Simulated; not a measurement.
# Ca4H4Br4, r2SCAN: a self-consistent calculation at fixed positions

Program: an electronic-structure code (development build), plane waves with its own PAW datasets. The cell is a known structure type with other elements put in, at an estimated volume, with no exact symmetry. It was generated, and needn't be a real material.

## Input

Lengths are in Å, energies in eV and positions fractional. Keys for the starting density, mixing and convergence are left out.

```yaml
crystal:
  lattice:
    - [7.66218488, -0.01777238, 0.00325864]
    - [-0.00888619, 3.81952694, -0.00229409]
    - [0.00334054, -0.00470546, 7.8312611]
  atoms:
    - { symbol: Ca, position: [0.998614, 0.454641, 0.118857] }
    - { symbol: Ca, position: [0.51583, 0.480545, 0.151019] }
    - { symbol: Ca, position: [0.239667, 0.96285, 0.849767] }
    - { symbol: Ca, position: [0.759985, 0.023478, 0.849207] }
    - { symbol: H, position: [0.00481, 0.006963, 0.004994] }
    - { symbol: H, position: [0.494096, 0.94087, 0.000998] }
    - { symbol: H, position: [0.23823, 0.49456, 0.984183] }
    - { symbol: H, position: [0.721495, 0.533602, 0.009328] }
    - { symbol: Br, position: [0.014336, 0.534433, 0.668145] }
    - { symbol: Br, position: [0.483912, 0.463455, 0.648592] }
    - { symbol: Br, position: [0.266212, 0.008717, 0.361184] }
    - { symbol: Br, position: [0.778787, 0.094019, 0.321429] }
kpoints:
  mp_grid: { grid: [3, 5, 3], shift: [0.0, 0.0, 0.5] }
magnetization:
  spin_polarized: false
scf:
  occupations: { method: fermi_dirac }
  lower_state_search: "off"
hamiltonian:
  pseudopotentials: { kind: paw }
  xc: r2scan
basis:
  ecutwfc: 500
```

## Result

- Free energy: -18538.3805 eV per cell, -1544.8650 eV per atom (its zero depends on the PAW datasets)
- Energy extrapolated to zero smearing: -18538.3805 eV per cell
- Valence electrons: 72
- k-points at the start of the run: 23
- Spin: not polarised

Electrons near each atom are the smooth valence density's integral over a sphere (radii in Å: Ca 1.40, H 0.66, Br 1.40). The spheres may overlap, only waves up to 11 Å⁻¹ are summed, and the values aren't ionic charges.

| Atom | Electrons |
|---|---|
| Ca 1 | 8.56 |
| Ca 2 | 8.48 |
| Ca 3 | 8.50 |
| Ca 4 | 8.39 |
| H 5 | 0.74 |
| H 6 | 0.69 |
| H 7 | 0.72 |
| H 8 | 0.72 |
| Br 9 | 6.16 |
| Br 10 | 6.12 |
| Br 11 | 6.11 |
| Br 12 | 6.17 |

Long-wave Fourier components of the smooth valence density, as its integral over the cell times exp(-iG·r), in electrons:

| h k l | d, Å | Re | Im |
|---|---|---|---|
| 0 0 1 | 7.831 | 12.6 | 1.16 |
| 1 0 0 | 7.662 | 1.49 | -0.46 |
| 1 0 1 | 5.479 | 4.60 | 3.84 |
| 1 0 -1 | 5.474 | -0.14 | 0.44 |
| 0 0 2 | 3.916 | -8.99 | -0.44 |
| 2 0 0 | 3.831 | 0.26 | 0.72 |
| 0 1 0 | 3.820 | -0.50 | -4.27 |
| 1 0 2 | 3.488 | 2.16 | -0.63 |
| 1 0 -2 | 3.486 | -0.18 | -2.55 |
| 2 0 1 | 3.442 | 1.71 | -9.55 |
| 2 0 -1 | 3.440 | 0.02 | 5.10 |
| 0 1 -1 | 3.435 | 3.58 | -7.20 |
| 0 1 1 | 3.431 | -4.95 | 7.46 |
| 1 -1 0 | 3.425 | -2.77 | -0.52 |

This state isn't known to be the ground state.
